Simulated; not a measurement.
# Ho2In2Ag4, PBE: a self-consistent calculation at fixed positions

Program: an electronic-structure code (development build), plane waves with its own PAW datasets. The cell matches entry 1509820 of the Crystallography Open Database, at 1.048 times its volume per atom.

## Input

Lengths are in Å, energies in eV and positions fractional. Keys for the starting density, mixing and convergence are left out.

```yaml
crystal:
  lattice:
    - [3.50025104, 3.50025104, 7.00050207]
    - [-3.50025104, 3.50025104, 0.0]
    - [3.50025104, 3.50025104, 0.0]
  atoms:
    - { symbol: Ho, position: [0.0, 0.0, 0.0], spin: 4.0 }
    - { symbol: Ho, position: [0.5, 0.5, 0.0], spin: 4.0 }
    - { symbol: In, position: [0.0, 0.5, 0.5], spin: 0.0 }
    - { symbol: In, position: [0.5, 0.0, 0.5], spin: 0.0 }
    - { symbol: Ag, position: [0.25, 0.0, 0.25], spin: 0.0 }
    - { symbol: Ag, position: [0.75, 0.5, 0.25], spin: 0.0 }
    - { symbol: Ag, position: [0.25, 0.5, 0.75], spin: 0.0 }
    - { symbol: Ag, position: [0.75, 0.0, 0.75], spin: 0.0 }
kpoints:
  mp_grid: { grid: [3, 4, 5], shift: [0.0, 0.5, 0.5] }
magnetization:
  spin_polarized: true
scf:
  occupations: { method: fermi_dirac, width: 0.0731 }
hamiltonian:
  pseudopotentials: { kind: paw }
  xc: pbe
basis:
  ecutwfc: 420
```

## Result

- Free energy: -64199.3787 eV per cell, -8024.9223 eV per atom (its zero depends on the PAW datasets)
- Energy extrapolated to zero smearing: -64199.3057 eV per cell
- Valence electrons: 144
- k-points at the start of the run: 30 (the crystal's symmetry wasn't imposed)
- Spin: collinear
- Total spin moment of the cell: about 7.2 μB

Electrons near each atom are the smooth valence density's integral over a sphere (radii in Å: Ho 1.40, In 1.40, Ag 1.40). The spheres may overlap, only waves up to 11 Å⁻¹ are summed, and the values aren't ionic charges. The spin moments are the program's own, from other spheres that don't overlap.

| Atom | Electrons | Spin moment, μB |
|---|---|---|
| Ho 1 | 18.88 | 3.57 |
| Ho 2 | 18.88 | 3.57 |
| In 3 | 11.46 | 0.00 |
| In 4 | 11.46 | 0.00 |
| Ag 5 | 18.10 | 0.00 |
| Ag 6 | 18.10 | 0.00 |
| Ag 7 | 18.10 | 0.00 |
| Ag 8 | 18.10 | 0.00 |

Long-wave Fourier components of the smooth valence density, as its integral over the cell times exp(-iG·r), in electrons:

| h k l | d, Å | Re | Im |
|---|---|---|---|
| 2 0 1 | 4.042 | 13.1 | 0.00 |
| 0 0 1 | 4.042 | 13.1 | 0.00 |
| 1 1 0 | 4.042 | 13.2 | 0.00 |
| 1 -1 0 | 4.042 | 13.2 | 0.00 |
| 1 1 1 | 3.500 | -9.04 | 0.00 |
| 1 -1 1 | 3.500 | -9.03 | 0.00 |
| 2 0 0 | 3.500 | -9.05 | 0.00 |
| 2 0 2 | 2.475 | 78.4 | 0.00 |
| 0 2 0 | 2.475 | 78.4 | 0.00 |
| 1 1 -1 | 2.475 | 78.4 | 0.00 |
| 1 -1 -1 | 2.475 | 78.4 | 0.00 |
| 3 1 1 | 2.475 | 78.4 | 0.00 |
| 3 -1 1 | 2.475 | 78.4 | 0.00 |
| 0 2 1 | 2.111 | 9.81 | 0.00 |

This state isn't known to be the ground state. An open f shell has many self-consistent states, and a run often ends in a higher one.
